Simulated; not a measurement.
# K2Cd2F8, r2SCAN: a self-consistent calculation at fixed positions

Program: an electronic-structure code (development build), plane waves with its own PAW datasets. The cell is a known structure type with other elements put in, at an estimated volume. It was generated, and needn't be a real material.

## Input

Lengths are in Å, energies in eV and positions fractional. Keys for the starting density, mixing and convergence are left out.

```yaml
crystal:
  lattice:
    - [4.361731, 0.0, 0.0]
    - [2.180865, -7.5611, 0.0]
    - [0.0, 0.0, -6.073784]
  atoms:
    - { symbol: K, position: [0.85245, 0.2951, 0.5383] }
    - { symbol: K, position: [0.14755, 0.7049, 0.0383] }
    - { symbol: Cd, position: [0.41302, 0.17396, 0.0] }
    - { symbol: Cd, position: [0.58698, 0.82604, 0.5] }
    - { symbol: F, position: [0.3012, 0.3976, 0.801] }
    - { symbol: F, position: [0.6988, 0.6024, 0.301] }
    - { symbol: F, position: [0.3345, 0.331, 0.27] }
    - { symbol: F, position: [0.6655, 0.669, 0.77] }
    - { symbol: F, position: [0.4702, 0.0596, 0.675] }
    - { symbol: F, position: [0.5298, 0.9404, 0.175] }
    - { symbol: F, position: [0.9208, 0.1584, 0.991] }
    - { symbol: F, position: [0.0792, 0.8416, 0.491] }
kpoints:
  mp_grid: { grid: [4, 3, 3], shift: [0.5, 0.5, 0.0] }
magnetization:
  spin_polarized: false
scf:
  occupations: { method: fermi_dirac }
  lower_state_search: "off"
hamiltonian:
  pseudopotentials: { kind: paw }
  xc: r2scan
basis:
  ecutwfc: 500
```

## Result

- Free energy: -26102.4257 eV per cell, -2175.2021 eV per atom (its zero depends on the PAW datasets)
- Energy extrapolated to zero smearing: -26102.3086 eV per cell
- Valence electrons: 114
- k-points at the start of the run: 12
- Spin: not polarised

Electrons near each atom are the smooth valence density's integral over a sphere (radii in Å: K 1.40, Cd 1.40, F 0.96). The spheres may overlap, only waves up to 11 Å⁻¹ are summed, and the values aren't ionic charges.

| Atom | Electrons |
|---|---|
| K 1 | 7.81 |
| K 2 | 7.81 |
| Cd 3 | 18.88 |
| Cd 4 | 18.88 |
| F 5 | 6.64 |
| F 6 | 6.64 |
| F 7 | 6.66 |
| F 8 | 6.66 |
| F 9 | 6.70 |
| F 10 | 6.70 |
| F 11 | 6.69 |
| F 12 | 6.69 |

Long-wave Fourier components of the smooth valence density, as its integral over the cell times exp(-iG·r), in electrons:

| h k l | d, Å | Re | Im |
|---|---|---|---|
| 0 1 0 | 7.561 | 14.9 | 0.00 |
| 0 1 1 | 4.735 | 4.08 | -26.3 |
| 0 1 -1 | 4.735 | -4.08 | -26.3 |
| 1 0 0 | 4.191 | -30.8 | 0.00 |
| 1 1 0 | 4.191 | -30.8 | 0.00 |
| 0 2 0 | 3.781 | -26.7 | 0.00 |
| 1 0 1 | 3.449 | -0.04 | -19.5 |
| 1 0 -1 | 3.449 | 0.04 | -19.5 |
| 1 1 1 | 3.449 | 0.04 | 19.5 |
| 1 1 -1 | 3.449 | -0.04 | 19.5 |
| 1 -1 0 | 3.298 | 3.88 | 0.00 |
| 1 2 0 | 3.298 | 3.88 | 0.00 |
| 0 2 1 | 3.210 | 5.37 | -33.0 |
| 0 2 -1 | 3.210 | -5.37 | -33.0 |

This state isn't known to be the ground state.
